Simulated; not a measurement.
# Sr2Zn4, r2SCAN: a self-consistent calculation at fixed positions

Program: an electronic-structure code (development build), plane waves with its own PAW datasets. The cell matches entry 2310343 of the Crystallography Open Database, at 0.975 times its volume per atom.

## Input

Lengths are in Å, energies in eV and positions fractional. Keys for the starting density, mixing and convergence are left out.

```yaml
crystal:
  lattice:
    - [-2.369069, 3.864175, 3.876568]
    - [4.738138, 0.0, 0.0]
    - [2.369069, 3.864175, -3.876568]
  atoms:
    - { symbol: Sr, position: [0.302, 0.052, 0.198] }
    - { symbol: Sr, position: [0.698, 0.948, 0.802] }
    - { symbol: Zn, position: [0.274, 0.335, 0.604] }
    - { symbol: Zn, position: [0.896, 0.335, 0.226] }
    - { symbol: Zn, position: [0.726, 0.665, 0.396] }
    - { symbol: Zn, position: [0.104, 0.665, 0.774] }
kpoints:
  mp_grid: { grid: [4, 5, 4], shift: [0.5, 0.5, 0.5] }
magnetization:
  spin_polarized: false
scf:
  occupations: { method: fermi_dirac, width: 0.0566 }
  lower_state_search: "off"
hamiltonian:
  pseudopotentials: { kind: paw }
  xc: r2scan
basis:
  ecutwfc: 500
```

## Result

- Free energy: -20414.4059 eV per cell, -3402.4010 eV per atom (its zero depends on the PAW datasets)
- Energy extrapolated to zero smearing: -20414.3866 eV per cell
- Valence electrons: 68
- k-points at the start of the run: 26
- Spin: not polarised

Electrons near each atom are the smooth valence density's integral over a sphere (radii in Å: Sr 1.40, Zn 1.40). The spheres may overlap, only waves up to 11 Å⁻¹ are summed, and the values aren't ionic charges.

| Atom | Electrons |
|---|---|
| Sr 1 | 8.03 |
| Sr 2 | 8.03 |
| Zn 3 | 11.19 |
| Zn 4 | 11.19 |
| Zn 5 | 11.19 |
| Zn 6 | 11.19 |

Long-wave Fourier components of the smooth valence density, as its integral over the cell times exp(-iG·r), in electrons:

| h k l | d, Å | Re | Im |
|---|---|---|---|
| 0 0 1 | 5.473 | -8.94 | 0.00 |
| 1 0 0 | 5.473 | 8.94 | 0.00 |
| 0 1 0 | 4.043 | -8.20 | 0.00 |
| 1 -1 -1 | 4.043 | -8.17 | 0.00 |
| 1 0 -1 | 3.877 | -8.97 | 0.00 |
| 1 0 1 | 3.864 | 15.7 | 0.00 |
| 0 1 -1 | 2.797 | 15.7 | 0.00 |
| 1 1 0 | 2.797 | -15.7 | 0.00 |
| 1 -1 -2 | 2.797 | 15.7 | 0.00 |
| 2 -1 -1 | 2.797 | -15.7 | 0.00 |
| 0 1 2 | 2.793 | -19.9 | 0.00 |
| 1 1 1 | 2.793 | -19.9 | 0.00 |
| 1 -1 1 | 2.793 | -19.9 | 0.00 |
| 2 -1 0 | 2.793 | -19.9 | 0.00 |

This state isn't known to be the ground state.
